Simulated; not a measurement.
# H10B4Si2, r2SCAN: a self-consistent calculation at fixed positions

Program: an electronic-structure code (development build), plane waves with its own PAW datasets. The cell is a known structure type with other elements put in, at an estimated volume. It was generated, and needn't be a real material.

## Input

Lengths are in Å, energies in eV and positions fractional. Keys for the starting density, mixing and convergence are left out.

```yaml
crystal:
  lattice:
    - [0.0, 4.935097, 0.0]
    - [4.935097, 0.0, 0.0]
    - [2.467548, 2.467548, -4.53643]
  atoms:
    - { symbol: H, position: [0.8041, 0.3041, 0.7224] }
    - { symbol: H, position: [0.3041, 0.4735, 0.7224] }
    - { symbol: H, position: [0.4735, 0.9735, 0.7224] }
    - { symbol: H, position: [0.9735, 0.8041, 0.7224] }
    - { symbol: H, position: [0.6959, 0.5265, 0.2776] }
    - { symbol: H, position: [0.1959, 0.6959, 0.2776] }
    - { symbol: H, position: [0.0265, 0.1959, 0.2776] }
    - { symbol: H, position: [0.5265, 0.0265, 0.2776] }
    - { symbol: H, position: [0.0, 0.0, 0.0] }
    - { symbol: H, position: [0.5, 0.5, 0.0] }
    - { symbol: B, position: [0.875, 0.375, 0.0] }
    - { symbol: B, position: [0.375, 0.125, 0.0] }
    - { symbol: B, position: [0.125, 0.625, 0.0] }
    - { symbol: B, position: [0.625, 0.875, 0.0] }
    - { symbol: Si, position: [0.25, 0.25, 0.5] }
    - { symbol: Si, position: [0.75, 0.75, 0.5] }
kpoints:
  mp_grid: { grid: [4, 4, 4], shift: [0.0, 0.0, 0.5] }
magnetization:
  spin_polarized: false
scf:
  occupations: { method: fermi_dirac }
  lower_state_search: "off"
hamiltonian:
  pseudopotentials: { kind: paw }
  xc: r2scan
basis:
  ecutwfc: 500
```

## Result

- Free energy: -2042.2953 eV per cell, -127.6435 eV per atom (its zero depends on the PAW datasets)
- Energy extrapolated to zero smearing: -2042.2611 eV per cell
- Valence electrons: 30
- k-points at the start of the run: 11
- Spin: not polarised

Electrons near each atom are the smooth valence density's integral over a sphere (radii in Å: H 0.66, B 1.15, Si 1.40). The spheres may overlap, only waves up to 11 Å⁻¹ are summed, and the values aren't ionic charges.

| Atom | Electrons |
|---|---|
| H 1 | 0.57 |
| H 2 | 0.57 |
| H 3 | 0.57 |
| H 4 | 0.57 |
| H 5 | 0.57 |
| H 6 | 0.57 |
| H 7 | 0.57 |
| H 8 | 0.57 |
| H 9 | 0.57 |
| H 10 | 0.57 |
| B 11 | 2.49 |
| B 12 | 2.49 |
| B 13 | 2.49 |
| B 14 | 2.49 |
| Si 15 | 2.98 |
| Si 16 | 2.98 |

Long-wave Fourier components of the smooth valence density, as its integral over the cell times exp(-iG·r), in electrons:

| h k l | d, Å | Re | Im |
|---|---|---|---|
| 0 0 1 | 4.536 | 4.23 | 0.00 |
| 1 1 1 | 3.490 | -0.41 | 0.00 |
| 1 -1 0 | 3.490 | -0.41 | 0.00 |
| 1 1 0 | 2.766 | -2.29 | 0.00 |
| 1 1 2 | 2.766 | -2.29 | 0.00 |
| 1 -1 1 | 2.766 | -2.29 | 0.00 |
| 1 -1 -1 | 2.766 | -2.29 | 0.00 |
| 0 2 1 | 2.467 | -0.05 | 0.00 |
| 2 0 1 | 2.467 | -0.05 | 0.00 |
| 0 0 2 | 2.268 | 0.63 | 0.00 |
| 0 2 2 | 2.168 | 1.14 | 0.00 |
| 2 0 2 | 2.168 | 1.14 | 0.00 |
| 0 2 0 | 2.168 | 1.14 | 0.00 |
| 2 0 0 | 2.168 | 1.14 | 0.00 |

This state isn't known to be the ground state.
